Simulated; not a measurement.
# Mn2Br4, PBE: a self-consistent calculation at fixed positions

Program: an electronic-structure code (development build), plane waves with its own PAW datasets. The cell is disordered. It was generated, and needn't be a real material.

## Input

Lengths are in Å, energies in eV and positions fractional. Keys for the starting density, mixing and convergence are left out.

```yaml
crystal:
  lattice:
    - [5.293004, 0.099156, 0.550351]
    - [1.278078, 6.698235, 0.473695]
    - [0.988639, 0.520111, 5.129566]
  atoms:
    - { symbol: Mn, position: [0.06658, 0.242325, 0.35767] }
    - { symbol: Mn, position: [0.127867, 0.922929, 0.937212] }
    - { symbol: Br, position: [0.586501, 0.21135, 0.877279] }
    - { symbol: Br, position: [0.617483, 0.980031, 0.428173] }
    - { symbol: Br, position: [0.085114, 0.659346, 0.523025] }
    - { symbol: Br, position: [0.652523, 0.611093, 0.170268] }
kpoints:
  mp_grid: { grid: [4, 3, 4], shift: [0.0, 0.5, 0.5] }
magnetization:
  spin_polarized: false
scf:
  occupations: { method: fermi_dirac }
  lower_state_search: "off"
hamiltonian:
  pseudopotentials: { kind: paw }
  xc: pbe
basis:
  ecutwfc: 420
```

## Result

- Free energy: -18922.0435 eV per cell, -3153.6739 eV per atom (its zero depends on the PAW datasets)
- Energy extrapolated to zero smearing: -18921.6510 eV per cell
- Valence electrons: 58
- k-points at the start of the run: 24
- Spin: not polarised

Electrons near each atom are the smooth valence density's integral over a sphere (radii in Å: Mn 1.40, Br 1.40). The spheres may overlap, only waves up to 11 Å⁻¹ are summed, and the values aren't ionic charges.

| Atom | Electrons |
|---|---|
| Mn 1 | 13.59 |
| Mn 2 | 13.58 |
| Br 3 | 5.91 |
| Br 4 | 5.91 |
| Br 5 | 5.91 |
| Br 6 | 5.90 |

Long-wave Fourier components of the smooth valence density, as its integral over the cell times exp(-iG·r), in electrons:

| h k l | d, Å | Re | Im |
|---|---|---|---|
| 0 1 0 | 6.607 | 12.2 | -3.50 |
| 1 0 0 | 5.025 | 13.8 | -6.67 |
| 0 0 1 | 4.968 | 0.28 | -7.36 |
| 1 1 0 | 4.358 | 4.27 | -8.25 |
| 0 1 1 | 4.288 | 0.75 | 11.8 |
| 1 0 1 | 4.104 | -1.18 | -5.74 |
| 1 1 1 | 3.971 | 3.71 | 8.23 |
| 1 -1 0 | 3.717 | 3.49 | -3.40 |
| 0 1 -1 | 3.715 | 13.3 | 2.16 |
| 0 2 0 | 3.304 | -5.09 | 0.74 |
| 1 0 -1 | 3.149 | -4.35 | 1.44 |
| 1 -1 1 | 3.144 | 17.4 | -24.1 |
| 1 2 0 | 2.994 | 0.36 | 6.40 |
| 1 2 1 | 2.972 | 27.2 | 13.1 |

This state isn't known to be the ground state.
